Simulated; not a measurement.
# Co4Se8, a composed functional: a self-consistent calculation at fixed positions

Program: an electronic-structure code (development build), plane waves with its own PAW datasets. The cell is a known structure type with other elements put in, at an estimated volume. It was generated, and needn't be a real material.

## Input

Lengths are in Å, energies in eV and positions fractional. Keys for the starting density, mixing and convergence are left out.

```yaml
crystal:
  lattice:
    - [5.901838, 0.0, 0.0]
    - [0.0, 5.901838, 0.0]
    - [0.0, 0.0, 5.901838]
  atoms:
    - { symbol: Co, position: [0.0, 0.0, 0.0] }
    - { symbol: Co, position: [0.5, 0.0, 0.5] }
    - { symbol: Co, position: [0.5, 0.5, 0.0] }
    - { symbol: Co, position: [0.0, 0.5, 0.5] }
    - { symbol: Se, position: [0.3896, 0.3896, 0.3896] }
    - { symbol: Se, position: [0.1104, 0.6104, 0.8896] }
    - { symbol: Se, position: [0.8896, 0.1104, 0.6104] }
    - { symbol: Se, position: [0.6104, 0.8896, 0.1104] }
    - { symbol: Se, position: [0.6104, 0.6104, 0.6104] }
    - { symbol: Se, position: [0.8896, 0.3896, 0.1104] }
    - { symbol: Se, position: [0.1104, 0.8896, 0.3896] }
    - { symbol: Se, position: [0.3896, 0.1104, 0.8896] }
kpoints:
  mp_grid: { grid: [3, 3, 3], shift: [0.5, 0.5, 0.5] }
magnetization:
  spin_polarized: false
scf:
  occupations: { method: cold, width: 0.0966 }
  lower_state_search: "off"
hamiltonian:
  pseudopotentials: { kind: paw }
  xc: { exchange: r2scan, correlation: pbesol }
basis:
  ecutwfc: 500
```

## Result

- Free energy: -64417.6412 eV per cell, -5368.1368 eV per atom (its zero depends on the PAW datasets)
- Energy extrapolated to zero smearing: -64417.6323 eV per cell
- Valence electrons: 196
- k-points at the start of the run: 4
- Spin: not polarised

Electrons near each atom are the smooth valence density's integral over a sphere (radii in Å: Co 1.39, Se 1.40). The spheres may overlap, only waves up to 11 Å⁻¹ are summed, and the values aren't ionic charges.

| Atom | Electrons |
|---|---|
| Co 1 | 16.70 |
| Co 2 | 16.70 |
| Co 3 | 16.70 |
| Co 4 | 16.70 |
| Se 5 | 15.21 |
| Se 6 | 15.21 |
| Se 7 | 15.21 |
| Se 8 | 15.21 |
| Se 9 | 15.21 |
| Se 10 | 15.21 |
| Se 11 | 15.21 |
| Se 12 | 15.21 |

Long-wave Fourier components of the smooth valence density, as its integral over the cell times exp(-iG·r), in electrons:

| h k l | d, Å | Re | Im |
|---|---|---|---|
| 1 1 1 | 3.407 | 11.2 | 0.00 |
| 1 1 -1 | 3.407 | 11.2 | 0.00 |
| 1 -1 1 | 3.407 | 11.2 | 0.00 |
| 1 -1 -1 | 3.407 | 11.2 | 0.00 |
| 0 0 2 | 2.951 | 65.8 | 0.00 |
| 0 2 0 | 2.951 | 65.8 | 0.00 |
| 2 0 0 | 2.951 | 65.8 | 0.00 |
| 0 2 1 | 2.639 | 49.9 | 0.00 |
| 0 2 -1 | 2.639 | -49.9 | 0.00 |
| 1 0 2 | 2.639 | 49.9 | 0.00 |
| 1 0 -2 | 2.639 | -49.9 | 0.00 |
| 2 1 0 | 2.639 | 49.9 | 0.00 |
| 2 -1 0 | 2.639 | -49.9 | 0.00 |
| 1 1 2 | 2.409 | -35.8 | 0.00 |

This state isn't known to be the ground state.
